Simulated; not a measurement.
# Zr2Os4, PBE: a self-consistent calculation at fixed positions

Program: an electronic-structure code (development build), plane waves with its own PAW datasets. The cell is a known structure type with other elements put in, at an estimated volume. It was generated, and needn't be a real material.

## Input

Lengths are in Å, energies in eV and positions fractional. Keys for the starting density, mixing and convergence are left out.

```yaml
crystal:
  lattice:
    - [0.0, 3.704043, 3.704043]
    - [3.704043, 0.0, 3.704043]
    - [3.704043, 3.704043, 0.0]
  atoms:
    - { symbol: Zr, position: [0.0, 0.0, 0.0] }
    - { symbol: Zr, position: [0.25, 0.25, 0.25] }
    - { symbol: Os, position: [0.625, 0.625, 0.625] }
    - { symbol: Os, position: [0.125, 0.625, 0.625] }
    - { symbol: Os, position: [0.625, 0.625, 0.125] }
    - { symbol: Os, position: [0.625, 0.125, 0.625] }
kpoints:
  mp_grid: { grid: [4, 4, 4], shift: [0.0, 0.0, 0.0] }
magnetization:
  spin_polarized: false
scf:
  occupations: { method: fermi_dirac }
  lower_state_search: "off"
hamiltonian:
  pseudopotentials: { kind: paw }
  xc: pbe
basis:
  ecutwfc: 420
```

## Result

- Free energy: -53907.9206 eV per cell, -8984.6534 eV per atom (its zero depends on the PAW datasets)
- Energy extrapolated to zero smearing: -53907.8275 eV per cell
- Valence electrons: 88
- k-points at the start of the run: 8
- Spin: not polarised

Electrons near each atom are the smooth valence density's integral over a sphere (radii in Å: Zr 1.40, Os 1.40). The spheres may overlap, only waves up to 11 Å⁻¹ are summed, and the values aren't ionic charges.

| Atom | Electrons |
|---|---|
| Zr 1 | 10.03 |
| Zr 2 | 10.03 |
| Os 3 | 15.12 |
| Os 4 | 15.12 |
| Os 5 | 15.12 |
| Os 6 | 15.12 |

Long-wave Fourier components of the smooth valence density, as the integral over the cell of the density times exp(-iG·r), in electrons:

| h k l | d, Å | Re | Im |
|---|---|---|---|
| 0 0 1 | 4.277 | -8.68 | 8.68 |
| 0 1 0 | 4.277 | -8.68 | 8.68 |
| 1 0 0 | 4.277 | -8.68 | 8.68 |
| 1 1 1 | 4.277 | -8.68 | -8.68 |
| 0 1 -1 | 2.619 | 9.80 | 0.00 |
| 1 0 -1 | 2.619 | 9.80 | 0.00 |
| 1 1 2 | 2.619 | 9.80 | 0.00 |
| 1 2 1 | 2.619 | 9.80 | 0.00 |
| 1 -1 0 | 2.619 | 9.80 | 0.00 |
| 2 1 1 | 2.619 | 9.80 | 0.00 |
| 0 1 2 | 2.234 | 12.6 | 12.6 |
| 0 2 1 | 2.234 | 12.6 | 12.6 |
| 1 0 2 | 2.234 | 12.6 | 12.6 |
| 1 2 2 | 2.234 | 12.6 | -12.6 |

This state isn't known to be the ground state.
